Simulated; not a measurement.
# Ba2H2Se2, r2SCAN: a self-consistent calculation at fixed positions

Program: an electronic-structure code (development build), plane waves with its own PAW datasets. The cell is a known structure type with other elements put in, at an estimated volume. It was generated, and needn't be a real material.

## Input

Lengths are in Å, energies in eV and positions fractional. Keys for the starting density, mixing and convergence are left out.

```yaml
crystal:
  lattice:
    - [4.447502, 0.0, 0.0]
    - [0.0, 4.447502, 0.0]
    - [0.0, 0.0, 7.238398]
  atoms:
    - { symbol: Ba, position: [0.0, 0.5, 0.175] }
    - { symbol: Ba, position: [0.5, 0.0, 0.825] }
    - { symbol: H, position: [0.0, 0.0, 0.0] }
    - { symbol: H, position: [0.5, 0.5, 0.0] }
    - { symbol: Se, position: [0.0, 0.5, 0.67] }
    - { symbol: Se, position: [0.5, 0.0, 0.33] }
kpoints:
  mp_grid: { grid: [4, 4, 3], shift: [0.5, 0.5, 0.0] }
magnetization:
  spin_polarized: false
scf:
  occupations: { method: gaussian, width: 0.2451 }
  lower_state_search: "off"
hamiltonian:
  pseudopotentials: { kind: paw }
  xc: r2scan
basis:
  ecutwfc: 500
```

## Result

- Free energy: -22922.3522 eV per cell, -3820.3920 eV per atom (its zero depends on the PAW datasets)
- Energy extrapolated to zero smearing: -22922.2773 eV per cell
- Valence electrons: 54
- k-points at the start of the run: 6
- Spin: not polarised

Electrons near each atom are the smooth valence density's integral over a sphere (radii in Å: Ba 1.40, H 0.66, Se 1.40). The spheres may overlap, only waves up to 11 Å⁻¹ are summed, and the values aren't ionic charges.

| Atom | Electrons |
|---|---|
| Ba 1 | 7.38 |
| Ba 2 | 7.38 |
| H 3 | 0.63 |
| H 4 | 0.63 |
| Se 5 | 14.84 |
| Se 6 | 14.84 |

Long-wave Fourier components of the smooth valence density, as its integral over the cell times exp(-iG·r), in electrons:

| h k l | d, Å | Re | Im |
|---|---|---|---|
| 0 0 1 | 7.238 | -5.13 | 0.00 |
| 0 1 1 | 3.789 | 0.00 | -13.1 |
| 0 1 -1 | 3.789 | 0.00 | 13.1 |
| 1 0 1 | 3.789 | 0.00 | 13.1 |
| 1 0 -1 | 3.789 | 0.00 | -13.1 |
| 0 0 2 | 3.619 | -16.7 | 0.00 |
| 1 1 0 | 3.145 | -28.2 | 0.00 |
| 1 -1 0 | 3.145 | -28.2 | 0.00 |
| 1 1 1 | 2.884 | 8.77 | 0.00 |
| 1 1 -1 | 2.884 | 8.77 | 0.00 |
| 1 -1 1 | 2.884 | 8.77 | 0.00 |
| 1 -1 -1 | 2.884 | 8.77 | 0.00 |
| 0 1 2 | 2.807 | 0.00 | 22.4 |
| 0 1 -2 | 2.807 | 0.00 | -22.4 |

This state isn't known to be the ground state.
